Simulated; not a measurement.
# Se6Sn2, r2SCAN: a self-consistent calculation at fixed positions

Program: an electronic-structure code (development build), plane waves with its own PAW datasets. The cell is a known structure type with other elements put in, then strained and with its atoms displaced. It was generated, and needn't be a real material.

## Input

Lengths are in Å, energies in eV and positions fractional. Keys for the starting density, mixing and convergence are left out.

```yaml
crystal:
  lattice:
    - [3.961594, 0.022094, -0.064344]
    - [1.915101, -12.28138, -0.203732]
    - [0.064581, -0.057909, -4.213817]
  atoms:
    - { symbol: Se, position: [0.910713, 0.830384, 0.290475] }
    - { symbol: Se, position: [0.914483, 0.139653, 0.725659] }
    - { symbol: Se, position: [0.22051, 0.410383, 0.767478] }
    - { symbol: Se, position: [0.583793, 0.568028, 0.194204] }
    - { symbol: Sn, position: [0.080711, 0.656654, 0.729615] }
    - { symbol: Sn, position: [0.782602, 0.36375, 0.240838] }
    - { symbol: Se, position: [0.372345, 0.160341, 0.284986] }
    - { symbol: Se, position: [0.47304, 0.86246, 0.778854] }
kpoints:
  mp_grid: { grid: [5, 2, 4], shift: [0.0, 0.0, 0.5] }
magnetization:
  spin_polarized: false
scf:
  occupations: { method: fermi_dirac }
  lower_state_search: "off"
hamiltonian:
  pseudopotentials: { kind: paw }
  xc: r2scan
basis:
  ecutwfc: 500
```

## Result

- Free energy: -44945.2524 eV per cell, -5618.1566 eV per atom (its zero depends on the PAW datasets)
- Energy extrapolated to zero smearing: -44945.1740 eV per cell
- Valence electrons: 124
- k-points at the start of the run: 20
- Spin: not polarised

Electrons near each atom are the smooth valence density's integral over a sphere (radii in Å: Se 1.40, Sn 1.40). The spheres may overlap, only waves up to 11 Å⁻¹ are summed, and the values aren't ionic charges.

| Atom | Electrons |
|---|---|
| Se 1 | 14.79 |
| Se 2 | 14.73 |
| Se 3 | 14.99 |
| Se 4 | 15.03 |
| Sn 5 | 11.99 |
| Sn 6 | 12.10 |
| Se 7 | 14.74 |
| Se 8 | 14.73 |

Long-wave Fourier components of the smooth valence density, as its integral over the cell times exp(-iG·r), in electrons:

| h k l | d, Å | Re | Im |
|---|---|---|---|
| 0 1 0 | 12.288 | -7.65 | -0.50 |
| 0 2 0 | 6.144 | -9.21 | 2.20 |
| 0 0 1 | 4.211 | -0.54 | 1.03 |
| 0 3 0 | 4.096 | -30.8 | -5.70 |
| 0 1 1 | 4.018 | -11.1 | 7.14 |
| 0 1 -1 | 3.950 | -4.11 | -2.43 |
| 1 0 0 | 3.917 | 2.34 | 0.75 |
| 1 1 0 | 3.902 | -3.67 | 1.02 |
| 1 -1 0 | 3.582 | 6.19 | 3.34 |
| 1 2 0 | 3.549 | -13.9 | -2.56 |
| 0 2 1 | 3.520 | 3.76 | 5.98 |
| 0 2 -1 | 3.429 | 8.91 | 0.69 |
| 1 -2 0 | 3.101 | -7.74 | 0.06 |
| 0 4 0 | 3.072 | -54.0 | 0.27 |

This state isn't known to be the ground state.
